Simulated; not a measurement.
# EuMn4Sb2, a composed functional: a self-consistent calculation at fixed positions

Program: an electronic-structure code (development build), plane waves with its own PAW datasets. The cell is a known structure type with other elements put in, then strained and with its atoms displaced. It was generated, and needn't be a real material.

## Input

Lengths are in Å, energies in eV and positions fractional. Keys for the starting density, mixing and convergence are left out.

```yaml
crystal:
  lattice:
    - [2.25932, 3.861954, -0.014619]
    - [-2.109024, 3.775181, 0.01638]
    - [-0.104104, -2.54394, 7.750568]
  atoms:
    - { symbol: Eu, position: [0.086123, 0.006551, 0.049874] }
    - { symbol: Mn, position: [0.154339, 0.171546, 0.432251] }
    - { symbol: Mn, position: [0.837533, 0.823483, 0.581291] }
    - { symbol: Mn, position: [0.501465, 0.34023, 0.316309] }
    - { symbol: Mn, position: [0.649071, 0.526608, 0.697117] }
    - { symbol: Sb, position: [0.299836, 0.198411, 0.78061] }
    - { symbol: Sb, position: [0.763757, 0.758851, 0.18622] }
kpoints:
  mp_grid: { grid: [5, 5, 3], shift: [0.0, 0.5, 0.0] }
magnetization:
  spin_polarized: false
scf:
  occupations: { method: fermi_dirac }
  lower_state_search: "off"
hamiltonian:
  pseudopotentials: { kind: paw }
  xc: { exchange: { rpw86: 0.15, rpbe: 0.85 }, correlation: vwn5 }
basis:
  ecutwfc: 420
```

## Result

- Free energy: -37696.5572 eV per cell, -5385.2225 eV per atom (its zero depends on the PAW datasets)
- Energy extrapolated to zero smearing: -37696.2039 eV per cell
- Valence electrons: 107
- k-points at the start of the run: 38
- Spin: not polarised

Electrons near each atom are the smooth valence density's integral over a sphere (radii in Å: Eu 1.40, Mn 1.40, Sb 1.40). The spheres may overlap, only waves up to 11 Å⁻¹ are summed, and the values aren't ionic charges.

| Atom | Electrons |
|---|---|
| Eu 1 | 15.08 |
| Mn 2 | 14.45 |
| Mn 3 | 14.43 |
| Mn 4 | 14.69 |
| Mn 5 | 14.64 |
| Sb 6 | 13.39 |
| Sb 7 | 13.61 |

Long-wave Fourier components of the smooth valence density, as its integral over the cell times exp(-iG·r), in electrons:

| h k l | d, Å | Re | Im |
|---|---|---|---|
| 0 0 1 | 7.751 | -12.9 | -2.42 |
| 0 0 2 | 3.875 | -11.2 | -10.4 |
| 1 0 0 | 3.796 | 1.55 | 4.52 |
| 1 1 -1 | 3.765 | -0.22 | 0.14 |
| 0 1 0 | 3.687 | 8.15 | -7.78 |
| 1 0 -1 | 3.673 | 4.94 | -3.94 |
| 1 1 0 | 3.627 | -11.1 | -6.00 |
| 0 1 -1 | 3.536 | 9.49 | 10.9 |
| 1 0 1 | 3.196 | 3.35 | -8.10 |
| 1 1 -2 | 3.189 | 7.90 | -6.09 |
| 0 1 1 | 3.155 | 5.65 | -0.37 |
| 1 0 -2 | 2.986 | 1.44 | 0.49 |
| 1 1 1 | 2.951 | 16.1 | -8.83 |
| 0 1 -2 | 2.890 | -9.40 | 7.46 |

This state isn't known to be the ground state.
